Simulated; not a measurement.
# Ca8In4, r2SCAN: a self-consistent calculation at fixed positions

Program: an electronic-structure code (development build), plane waves with its own PAW datasets. The cell matches entry 7222694 of the Crystallography Open Database, at 0.993 times its volume per atom.

## Input

Lengths are in Å, energies in eV and positions fractional. Keys for the starting density, mixing and convergence are left out.

```yaml
crystal:
  lattice:
    - [7.258511, 0.0, 0.0]
    - [0.0, 5.359126, 0.0]
    - [0.0, 0.0, 9.967358]
  atoms:
    - { symbol: Ca, position: [0.03433, 0.25, 0.70169] }
    - { symbol: Ca, position: [0.46567, 0.75, 0.20169] }
    - { symbol: Ca, position: [0.53433, 0.25, 0.79831] }
    - { symbol: Ca, position: [0.96567, 0.75, 0.29831] }
    - { symbol: In, position: [0.22444, 0.25, 0.38657] }
    - { symbol: In, position: [0.27556, 0.75, 0.88657] }
    - { symbol: In, position: [0.72444, 0.25, 0.11343] }
    - { symbol: In, position: [0.77556, 0.75, 0.61343] }
    - { symbol: Ca, position: [0.1739, 0.25, 0.06482] }
    - { symbol: Ca, position: [0.3261, 0.75, 0.56482] }
    - { symbol: Ca, position: [0.6739, 0.25, 0.43518] }
    - { symbol: Ca, position: [0.8261, 0.75, 0.93518] }
kpoints:
  mp_grid: { grid: [3, 4, 2], shift: [0.5, 0.0, 0.5] }
magnetization:
  spin_polarized: false
scf:
  occupations: { method: fermi_dirac, width: 0.0112 }
  lower_state_search: "off"
hamiltonian:
  pseudopotentials: { kind: paw }
  xc: r2scan
basis:
  ecutwfc: 500
```

## Result

- Free energy: -37026.1828 eV per cell, -3085.5152 eV per atom (its zero depends on the PAW datasets)
- Energy extrapolated to zero smearing: -37026.1793 eV per cell
- Valence electrons: 132
- k-points at the start of the run: 6
- Spin: not polarised

Electrons near each atom are the smooth valence density's integral over a sphere (radii in Å: Ca 1.40, In 1.40). The spheres may overlap, only waves up to 11 Å⁻¹ are summed, and the values aren't ionic charges.

| Atom | Electrons |
|---|---|
| Ca 1 | 8.34 |
| Ca 2 | 8.34 |
| Ca 3 | 8.34 |
| Ca 4 | 8.34 |
| In 5 | 11.49 |
| In 6 | 11.49 |
| In 7 | 11.49 |
| In 8 | 11.49 |
| Ca 9 | 8.38 |
| Ca 10 | 8.38 |
| Ca 11 | 8.38 |
| Ca 12 | 8.38 |

Long-wave Fourier components of the smooth valence density, as its integral over the cell times exp(-iG·r), in electrons:

| h k l | d, Å | Re | Im |
|---|---|---|---|
| 1 0 1 | 5.868 | -1.11 | 0.00 |
| 1 0 -1 | 5.868 | -1.11 | 0.00 |
| 0 0 2 | 4.984 | 1.95 | 0.00 |
| 0 1 1 | 4.720 | -10.3 | 0.00 |
| 0 1 -1 | 4.720 | 10.3 | 0.00 |
| 1 0 2 | 4.109 | 16.3 | 0.00 |
| 1 0 -2 | 4.109 | -16.3 | 0.00 |
| 1 1 1 | 3.957 | 7.63 | 0.00 |
| 1 1 -1 | 3.957 | 7.63 | 0.00 |
| 1 -1 1 | 3.957 | -7.63 | 0.00 |
| 1 -1 -1 | 3.957 | -7.63 | 0.00 |
| 2 0 0 | 3.629 | -25.3 | 0.00 |
| 2 0 1 | 3.410 | -5.17 | 0.00 |
| 2 0 -1 | 3.410 | 5.17 | 0.00 |

This state isn't known to be the ground state.
